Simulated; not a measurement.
# Li4Cl4O8, PBE: a self-consistent calculation at fixed positions

Program: an electronic-structure code (development build), plane waves with its own PAW datasets. The cell matches entry 2014617 of the Crystallography Open Database, at 1.016 times its volume per atom.

## Input

Lengths are in Å, energies in eV and positions fractional. Keys for the starting density, mixing and convergence are left out.

```yaml
crystal:
  lattice:
    - [4.747954, 0.0, 0.0]
    - [0.0, 4.747954, 0.0]
    - [0.0, 0.0, 10.353944]
  atoms:
    - { symbol: Li, position: [0.25, 0.75, 0.25] }
    - { symbol: Li, position: [0.75, 0.25, 0.75] }
    - { symbol: Li, position: [0.75, 0.25, 0.25] }
    - { symbol: Li, position: [0.25, 0.75, 0.75] }
    - { symbol: Cl, position: [0.75, 0.75, 0.0696] }
    - { symbol: Cl, position: [0.75, 0.75, 0.5696] }
    - { symbol: Cl, position: [0.25, 0.25, 0.4304] }
    - { symbol: Cl, position: [0.25, 0.25, 0.9304] }
    - { symbol: O, position: [0.5565, 0.5565, 0.1575] }
    - { symbol: O, position: [0.9435, 0.5565, 0.6575] }
    - { symbol: O, position: [0.9435, 0.9435, 0.1575] }
    - { symbol: O, position: [0.5565, 0.9435, 0.6575] }
    - { symbol: O, position: [0.0565, 0.4435, 0.3425] }
    - { symbol: O, position: [0.4435, 0.4435, 0.8425] }
    - { symbol: O, position: [0.4435, 0.0565, 0.3425] }
    - { symbol: O, position: [0.0565, 0.0565, 0.8425] }
kpoints:
  mp_grid: { grid: [4, 4, 2], shift: [0.5, 0.5, 0.0] }
magnetization:
  spin_polarized: false
scf:
  occupations: { method: fermi_dirac }
  lower_state_search: "off"
hamiltonian:
  pseudopotentials: { kind: paw }
  xc: pbe
basis:
  ecutwfc: 420
```

## Result

- Free energy: -9668.2112 eV per cell, -604.2632 eV per atom (its zero depends on the PAW datasets)
- Energy extrapolated to zero smearing: -9668.2112 eV per cell
- Valence electrons: 88
- k-points at the start of the run: 6
- Spin: not polarised

Electrons near each atom are the smooth valence density's integral over a sphere (radii in Å: Li 1.40, Cl 1.28, O 0.95). The spheres may overlap, only waves up to 11 Å⁻¹ are summed, and the values aren't ionic charges.

| Atom | Electrons |
|---|---|
| Li 1 | 3.53 |
| Li 2 | 3.53 |
| Li 3 | 3.53 |
| Li 4 | 3.53 |
| Cl 5 | 7.27 |
| Cl 6 | 7.27 |
| Cl 7 | 7.27 |
| Cl 8 | 7.27 |
| O 9 | 5.77 |
| O 10 | 5.77 |
| O 11 | 5.77 |
| O 12 | 5.77 |
| O 13 | 5.77 |
| O 14 | 5.77 |
| O 15 | 5.77 |
| O 16 | 5.77 |

Long-wave Fourier components of the smooth valence density, as its integral over the cell times exp(-iG·r), in electrons:

| h k l | d, Å | Re | Im |
|---|---|---|---|
| 0 0 2 | 5.177 | -13.2 | 0.00 |
| 0 1 2 | 3.499 | 24.2 | 0.00 |
| 0 1 -2 | 3.499 | -24.2 | 0.00 |
| 1 0 2 | 3.499 | 24.2 | 0.00 |
| 1 0 -2 | 3.499 | -24.2 | 0.00 |
| 1 1 0 | 3.357 | -11.4 | 0.00 |
| 1 -1 0 | 3.357 | 11.4 | 0.00 |
| 1 1 1 | 3.194 | 17.5 | 0.00 |
| 1 1 -1 | 3.194 | 17.5 | 0.00 |
| 1 -1 1 | 3.194 | 17.5 | 0.00 |
| 1 -1 -1 | 3.194 | 17.5 | 0.00 |
| 1 1 2 | 2.817 | -13.5 | 0.00 |
| 1 1 -2 | 2.817 | -13.5 | 0.00 |
| 1 -1 2 | 2.817 | 13.5 | 0.00 |

This state isn't known to be the ground state.
